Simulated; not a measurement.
# YNaS2, PBE0: a self-consistent calculation at fixed positions

Program: an electronic-structure code (development build), plane waves with its own PAW datasets. The cell is a known structure type with other elements put in, then strained and with its atoms displaced. It was generated, and needn't be a real material.

## Input

Lengths are in Å, energies in eV and positions fractional. Keys for the starting density, mixing and convergence are left out.

```yaml
crystal:
  lattice:
    - [3.847293, 0.013816, 0.016122]
    - [-1.911682, 3.352545, -0.00538]
    - [0.021266, -2.234018, 6.997049]
  atoms:
    - { symbol: "Y", position: [0.499372, 0.987627, 0.487579] }
    - { symbol: Na, position: [0.964038, 0.960401, 0.004032] }
    - { symbol: S, position: [0.26047, 0.477275, 0.71302] }
    - { symbol: S, position: [0.755558, 0.548904, 0.318218] }
kpoints:
  mp_grid: { grid: [3, 3, 2], shift: [0, 0, 0] }
magnetization:
  spin_polarized: false
scf:
  occupations: { method: gaussian, width: 0.1569 }
hamiltonian:
  pseudopotentials: { kind: paw }
  xc: pbe0
basis:
  ecutwfc: 420
```

## Result

The hybrid ran on the mesh above. Its free energy and density were then corrected to a 5×6×3 mesh, by adding the change that a PBE run showed between the two meshes.

- Free energy: -7150.4588 eV per cell, -1787.6147 eV per atom (its zero depends on the PAW datasets)
- Valence electrons: 32
- k-points at the start of the run: 10
- Spin: not polarised

Electrons near each atom are the smooth valence density's integral over a sphere (radii in Å: Y 1.40, Na 1.40, S 1.32). The spheres may overlap, only waves up to 11 Å⁻¹ are summed, and the values aren't ionic charges.

| Atom | Electrons |
|---|---|
| Y 1 | 9.03 |
| Na 2 | 8.18 |
| S 3 | 5.43 |
| S 4 | 5.60 |

Long-wave Fourier components of the smooth valence density, as its integral over the cell times exp(-iG·r), in electrons:

| h k l | d, Å | Re | Im |
|---|---|---|---|
| 0 0 1 | 6.999 | -4.37 | -0.50 |
| 0 0 2 | 3.499 | 7.77 | 1.68 |
| 0 1 -1 | 3.316 | 1.53 | 1.86 |
| 1 0 0 | 3.311 | 0.83 | 1.56 |
| 1 -1 0 | 3.284 | 2.69 | 0.30 |
| 0 1 0 | 3.201 | 6.34 | 2.62 |
| 1 0 -1 | 3.183 | 6.54 | 1.01 |
| 1 -1 1 | 3.179 | 6.43 | 0.08 |
| 1 0 1 | 2.834 | 15.9 | 1.01 |
| 0 1 -2 | 2.828 | 15.4 | 2.04 |
| 1 -1 -1 | 2.803 | 15.2 | -0.17 |
| 0 1 1 | 2.625 | 3.88 | 0.33 |
| 1 -1 2 | 2.617 | 3.50 | -1.08 |
| 1 0 -2 | 2.608 | 4.19 | 2.74 |

This state isn't known to be the ground state.
